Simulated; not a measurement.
# ScSb, BLYP: a self-consistent calculation at fixed positions

Program: an electronic-structure code (development build), plane waves with its own PAW datasets. The cell is strained, with displaced atoms. It was generated, and needn't be a real material.

## Input

Lengths are in Å, energies in eV and positions fractional. Keys for the starting density, mixing and convergence are left out.

```yaml
crystal:
  lattice:
    - [-0.117329, 2.87326, 2.926494]
    - [2.743211, 0.05372, 2.755446]
    - [2.862059, 2.82106, -0.065129]
  atoms:
    - { symbol: Sc, position: [0.558095, 0.525839, 0.449023] }
    - { symbol: Sb, position: [0.036072, 0.946845, 0.991177] }
kpoints:
  mp_grid: { grid: [5, 6, 5], shift: [0.5, 0.5, 0.0] }
magnetization:
  spin_polarized: false
scf:
  occupations: { method: cold, width: 0.1888 }
  lower_state_search: "off"
hamiltonian:
  pseudopotentials: { kind: paw }
  xc: blyp
basis:
  ecutwfc: 420
```

## Result

- Free energy: -8644.4068 eV per cell, -4322.2034 eV per atom (its zero depends on the PAW datasets)
- Energy extrapolated to zero smearing: -8644.4063 eV per cell
- Valence electrons: 26
- k-points at the start of the run: 75
- Spin: not polarised

Electrons near each atom are the smooth valence density's integral over a sphere (radii in Å: Sc 1.40, Sb 1.40). The spheres may overlap, only waves up to 11 Å⁻¹ are summed, and the values aren't ionic charges.

| Atom | Electrons |
|---|---|
| Sc 1 | 9.69 |
| Sb 2 | 13.49 |

Long-wave Fourier components of the smooth valence density, as the integral over the cell of the density times exp(-iG·r), in electrons:

| h k l | d, Å | Re | Im |
|---|---|---|---|
| 1 0 0 | 3.421 | 3.13 | 0.28 |
| 0 0 1 | 3.338 | 3.21 | -1.65 |
| 1 1 1 | 3.242 | 2.82 | 2.95 |
| 0 1 0 | 3.160 | 2.31 | 4.17 |
| 1 1 0 | 2.865 | 13.8 | -2.13 |
| 0 1 1 | 2.854 | 13.9 | 4.22 |
| 1 0 1 | 2.819 | 14.3 | -1.71 |
| 1 0 -1 | 2.111 | 9.34 | -4.49 |
| 2 1 1 | 2.048 | 9.50 | -2.66 |
| 1 1 2 | 2.008 | 9.78 | 1.73 |
| 1 -1 0 | 2.003 | 8.95 | -3.92 |
| 0 1 -1 | 1.973 | 9.05 | -0.30 |
| 1 2 1 | 1.944 | 8.62 | 1.24 |
| 2 1 0 | 1.783 | 2.72 | 2.09 |

This state isn't known to be the ground state.
